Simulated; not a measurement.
# Ir12P6Co12Au4, PBE: a self-consistent calculation at fixed positions

Program: an electronic-structure code (development build), plane waves with its own PAW datasets. The cell is a stack of two films. It was generated, and needn't be a real material.

## Input

Lengths are in Å, energies in eV and positions fractional. Keys for the starting density, mixing and convergence are left out.

```yaml
crystal:
  lattice:
    - [4.291755, 0.018087, -0.011262]
    - [-0.021481, -5.140208, -0.009004]
    - [-0.057104, 0.038441, 21.922151]
  atoms:
    - { symbol: Ir, position: [0.307111, 0.688774, 0.041295] }
    - { symbol: Ir, position: [0.801958, 0.164983, 0.122857] }
    - { symbol: Ir, position: [0.319422, 0.724384, 0.216249] }
    - { symbol: Ir, position: [0.78727, 0.1514, 0.298423] }
    - { symbol: Ir, position: [0.272417, 0.729326, 0.393821] }
    - { symbol: Ir, position: [0.826949, 0.254054, 0.481139] }
    - { symbol: Ir, position: [0.305061, 0.18124, 0.047316] }
    - { symbol: Ir, position: [0.7978, 0.714179, 0.128328] }
    - { symbol: Ir, position: [0.304899, 0.19529, 0.219491] }
    - { symbol: Ir, position: [0.815669, 0.67059, 0.298689] }
    - { symbol: Ir, position: [0.367962, 0.196113, 0.406717] }
    - { symbol: Ir, position: [0.789563, 0.702006, 0.480112] }
    - { symbol: P, position: [0.794292, 0.475527, 0.040661] }
    - { symbol: P, position: [0.317195, 0.934396, 0.128877] }
    - { symbol: P, position: [0.817375, 0.427268, 0.228903] }
    - { symbol: P, position: [0.357376, 0.912687, 0.299693] }
    - { symbol: P, position: [0.821042, 0.473472, 0.389175] }
    - { symbol: P, position: [0.346791, 0.929799, 0.487515] }
    - { symbol: Co, position: [0.414651, 0.91713, 0.732528] }
    - { symbol: Co, position: [0.413718, 0.847174, 0.939672] }
    - { symbol: Co, position: [0.18245, 0.13583, 0.634125] }
    - { symbol: Co, position: [0.14363, 0.167639, 0.850066] }
    - { symbol: Co, position: [0.446908, 0.405284, 0.739023] }
    - { symbol: Co, position: [0.399481, 0.379049, 0.937479] }
    - { symbol: Co, position: [0.645038, 0.145984, 0.621774] }
    - { symbol: Co, position: [0.605218, 0.155382, 0.842153] }
    - { symbol: Co, position: [0.898727, 0.633635, 0.577719] }
    - { symbol: Co, position: [0.898392, 0.684832, 0.800478] }
    - { symbol: Co, position: [0.89006, 0.63249, 0.673869] }
    - { symbol: Co, position: [0.946065, 0.619075, 0.888588] }
    - { symbol: Au, position: [0.444673, 0.640751, 0.62028] }
    - { symbol: Au, position: [0.442629, 0.641947, 0.833048] }
    - { symbol: Au, position: [0.930624, 0.141719, 0.730993] }
    - { symbol: Au, position: [0.870984, 0.151402, 0.947992] }
kpoints:
  mp_grid: { grid: [4, 4, 1], shift: [0.0, 0.0, 0.0] }
magnetization:
  spin_polarized: false
scf:
  occupations: { method: fermi_dirac }
  lower_state_search: "off"
hamiltonian:
  pseudopotentials: { kind: paw }
  xc: pbe
basis:
  ecutwfc: 420
```

## Result

- Free energy: -261846.9641 eV per cell, -7701.3813 eV per atom (its zero depends on the PAW datasets)
- Energy extrapolated to zero smearing: -261845.9975 eV per cell
- Valence electrons: 514
- k-points at the start of the run: 10
- Spin: not polarised

Electrons near each atom are the smooth valence density's integral over a sphere (radii in Å: Ir 1.40, P 1.39, Co 1.39, Au 1.40). The spheres may overlap, only waves up to 11 Å⁻¹ are summed, and the values aren't ionic charges.

| Atom | Electrons |
|---|---|
| Ir 1 | 16.35 |
| Ir 2 | 16.38 |
| Ir 3 | 16.71 |
| Ir 4 | 16.65 |
| Ir 5 | 16.43 |
| Ir 6 | 16.21 |
| Ir 7 | 16.33 |
| Ir 8 | 16.48 |
| Ir 9 | 16.46 |
| Ir 10 | 16.88 |
| Ir 11 | 16.29 |
| Ir 12 | 16.56 |
| P 13 | 5.21 |
| P 14 | 6.24 |
| P 15 | 6.45 |
| P 16 | 6.31 |
| P 17 | 5.69 |
| P 18 | 5.24 |
| Co 19 | 16.75 |
| Co 20 | 16.78 |
| Co 21 | 16.95 |
| Co 22 | 17.14 |
| Co 23 | 16.75 |
| Co 24 | 16.98 |
| Co 25 | 16.84 |
| Co 26 | 17.12 |
| Co 27 | 17.46 |
| Co 28 | 17.55 |
| Co 29 | 16.95 |
| Co 30 | 17.14 |
| Au 31 | 18.26 |
| Au 32 | 18.57 |
| Au 33 | 18.16 |
| Au 34 | 18.14 |

Long-wave Fourier components of the smooth valence density, as its integral over the cell times exp(-iG·r), in electrons:

| h k l | d, Å | Re | Im |
|---|---|---|---|
| 0 0 1 | 21.922 | 21.5 | 62.5 |
| 0 0 2 | 10.961 | -30.5 | 13.0 |
| 0 0 3 | 7.307 | 2.26 | 12.9 |
| 0 0 4 | 5.481 | -31.0 | 17.9 |
| 0 1 0 | 5.140 | 1.34 | 3.32 |
| 0 1 -1 | 5.008 | 3.78 | -2.56 |
| 0 1 1 | 5.000 | 13.9 | -22.0 |
| 0 1 -2 | 4.660 | -15.0 | 1.71 |
| 0 1 2 | 4.647 | -2.56 | -8.63 |
| 0 0 5 | 4.384 | -4.04 | -38.6 |
| 1 0 0 | 4.292 | -17.2 | 8.82 |
| 1 0 -1 | 4.216 | -12.7 | -26.6 |
| 0 1 -3 | 4.211 | 11.2 | 0.16 |
| 1 0 1 | 4.207 | -17.2 | -36.1 |

This state isn't known to be the ground state.
